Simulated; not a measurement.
# KZn5P3NiCu2, a composed functional: a self-consistent calculation at fixed positions

Program: an electronic-structure code (development build), plane waves with its own PAW datasets. The cell is a stack of two films. It was generated, and needn't be a real material.

## Input

Lengths are in Å, energies in eV and positions fractional. Keys for the starting density, mixing and convergence are left out.

```yaml
crystal:
  lattice:
    - [3.830751, 0.000367, -0.024395]
    - [-1.00852, 3.581551, 0.010392]
    - [-0.099708, 0.017447, 15.759254]
  atoms:
    - { symbol: K, position: [0.321522, 0.516162, 0.675503] }
    - { symbol: Zn, position: [0.333725, 0.525311, 0.235604] }
    - { symbol: Zn, position: [0.662401, 0.172851, 0.367122] }
    - { symbol: Zn, position: [0.000129, 0.875488, 0.498284] }
    - { symbol: Zn, position: [0.976762, 0.836635, 0.107045] }
    - { symbol: P, position: [0.329374, 0.563476, 0.081071] }
    - { symbol: P, position: [0.652257, 0.189144, 0.522647] }
    - { symbol: P, position: [0.985618, 0.850948, 0.293725] }
    - { symbol: Zn, position: [0.1305, 0.837465, 0.819548] }
    - { symbol: Ni, position: [0.651494, 0.869964, 0.931431] }
    - { symbol: Cu, position: [0.135828, 0.359314, 0.934905] }
    - { symbol: Cu, position: [0.626888, 0.348551, 0.825072] }
kpoints:
  mp_grid: { grid: [5, 5, 2], shift: [0.5, 0.0, 0.0] }
magnetization:
  spin_polarized: false
scf:
  occupations: { method: cold, width: 0.1937 }
  lower_state_search: "off"
hamiltonian:
  pseudopotentials: { kind: paw }
  xc: { exchange: r2scan, correlation: pbesol }
basis:
  ecutwfc: 500
```

## Result

- Free energy: -39602.8392 eV per cell, -3300.2366 eV per atom (its zero depends on the PAW datasets)
- Energy extrapolated to zero smearing: -39602.8447 eV per cell
- Valence electrons: 140
- k-points at the start of the run: 26
- Spin: not polarised

Electrons near each atom are the smooth valence density's integral over a sphere (radii in Å: K 1.40, Zn 1.40, P 1.39, Ni 1.38, Cu 1.40). The spheres may overlap, only waves up to 11 Å⁻¹ are summed, and the values aren't ionic charges.

| Atom | Electrons |
|---|---|
| K 1 | 7.92 |
| Zn 2 | 11.36 |
| Zn 3 | 11.26 |
| Zn 4 | 11.53 |
| Zn 5 | 11.64 |
| P 6 | 4.98 |
| P 7 | 4.86 |
| P 8 | 4.71 |
| Zn 9 | 11.54 |
| Ni 10 | 17.63 |
| Cu 11 | 18.74 |
| Cu 12 | 18.75 |

Long-wave Fourier components of the smooth valence density, as its integral over the cell times exp(-iG·r), in electrons:

| h k l | d, Å | Re | Im |
|---|---|---|---|
| 0 0 1 | 15.758 | 31.7 | 15.8 |
| 0 0 2 | 7.879 | 5.35 | 39.1 |
| 0 0 3 | 5.253 | -19.9 | 19.8 |
| 0 0 4 | 3.940 | -8.93 | 3.07 |
| 1 0 0 | 3.687 | 3.29 | 0.74 |
| 1 0 -1 | 3.600 | 2.99 | 1.06 |
| 0 1 0 | 3.582 | -3.28 | 2.61 |
| 1 0 1 | 3.581 | -1.02 | -9.82 |
| 0 1 1 | 3.494 | -2.08 | -2.15 |
| 0 1 -1 | 3.491 | -16.3 | 9.57 |
| 1 0 -2 | 3.355 | 34.5 | 18.9 |
| 1 0 2 | 3.325 | -0.05 | -2.58 |
| 0 1 2 | 3.263 | 38.9 | 9.68 |
| 0 1 -2 | 3.258 | -0.55 | 0.40 |

This state isn't known to be the ground state.
